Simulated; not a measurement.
# B2YCoIr2, r2SCANh: a self-consistent calculation at fixed positions

Program: an electronic-structure code (development build), plane waves with its own PAW datasets. The cell is a crystal's, with a point defect. It was generated, and needn't be a real material.

## Input

Lengths are in Å, energies in eV and positions fractional. Keys for the starting density, mixing and convergence are left out.

```yaml
crystal:
  lattice:
    - [2.600399, 4.440768, -0.024909]
    - [2.682105, -4.487994, 0.081647]
    - [-0.012384, 0.034958, -2.965563]
  atoms:
    - { symbol: B, position: [0.338984, 0.647886, 0.013076] }
    - { symbol: B, position: [0.667408, 0.33848, 0.997555] }
    - { symbol: "Y", position: [0.999582, 0.01528, 0.00896] }
    - { symbol: Co, position: [0.506387, 0.005847, 0.514368], spin: 3.0 }
    - { symbol: Ir, position: [0.981093, 0.49085, 0.474597], spin: 1.0 }
    - { symbol: Ir, position: [0.501184, 0.484988, 0.523556], spin: 1.0 }
kpoints:
  mp_grid: { grid: [4, 4, 6], shift: [0, 0, 0] }
magnetization:
  spin_polarized: true
scf:
  occupations: { method: fermi_dirac, width: 0.0606 }
hamiltonian:
  pseudopotentials: { kind: paw }
  xc: r2scanh
basis:
  ecutwfc: 500
```

## Result

- Free energy: -33199.8387 eV per cell, -5533.3064 eV per atom (its zero depends on the PAW datasets)
- Energy extrapolated to zero smearing: -33199.8350 eV per cell
- Valence electrons: 68
- k-points at the start of the run: 52
- Spin: collinear
- Total spin moment of the cell: about 0.3 μB

Electrons near each atom are the smooth valence density's integral over a sphere (radii in Å: B 1.15, Y 1.40, Co 1.39, Ir 1.40). The spheres may overlap, only waves up to 11 Å⁻¹ are summed, and the values aren't ionic charges. The spin moments are the program's own, from other spheres that don't overlap.

| Atom | Electrons | Spin moment, μB |
|---|---|---|
| B 1 | 3.32 | -0.02 |
| B 2 | 3.72 | -0.02 |
| Y 3 | 9.08 | -0.07 |
| Co 4 | 17.29 | 0.71 |
| Ir 5 | 16.79 | 0.03 |
| Ir 6 | 16.95 | -0.09 |

Long-wave Fourier components of the smooth valence density, as its integral over the cell times exp(-iG·r), in electrons:

| h k l | d, Å | Re | Im |
|---|---|---|---|
| 0 1 0 | 4.582 | -6.57 | -3.45 |
| 1 0 0 | 4.510 | -9.44 | 2.35 |
| 1 -1 0 | 4.463 | -9.03 | -1.25 |
| 0 0 1 | 2.965 | -24.1 | 0.63 |
| 1 1 0 | 2.641 | -5.19 | -0.27 |
| 1 -2 0 | 2.612 | -5.32 | 1.95 |
| 2 -1 0 | 2.573 | 1.11 | -0.86 |
| 0 1 -1 | 2.518 | 7.63 | 0.24 |
| 1 -1 1 | 2.497 | 14.7 | 2.98 |
| 1 0 -1 | 2.478 | 14.3 | 2.32 |
| 1 0 1 | 2.477 | 14.4 | -5.12 |
| 0 1 1 | 2.461 | 7.51 | 2.10 |
| 1 -1 -1 | 2.443 | 14.2 | 0.42 |
| 0 2 0 | 2.291 | 27.5 | 0.68 |

This state isn't known to be the ground state.
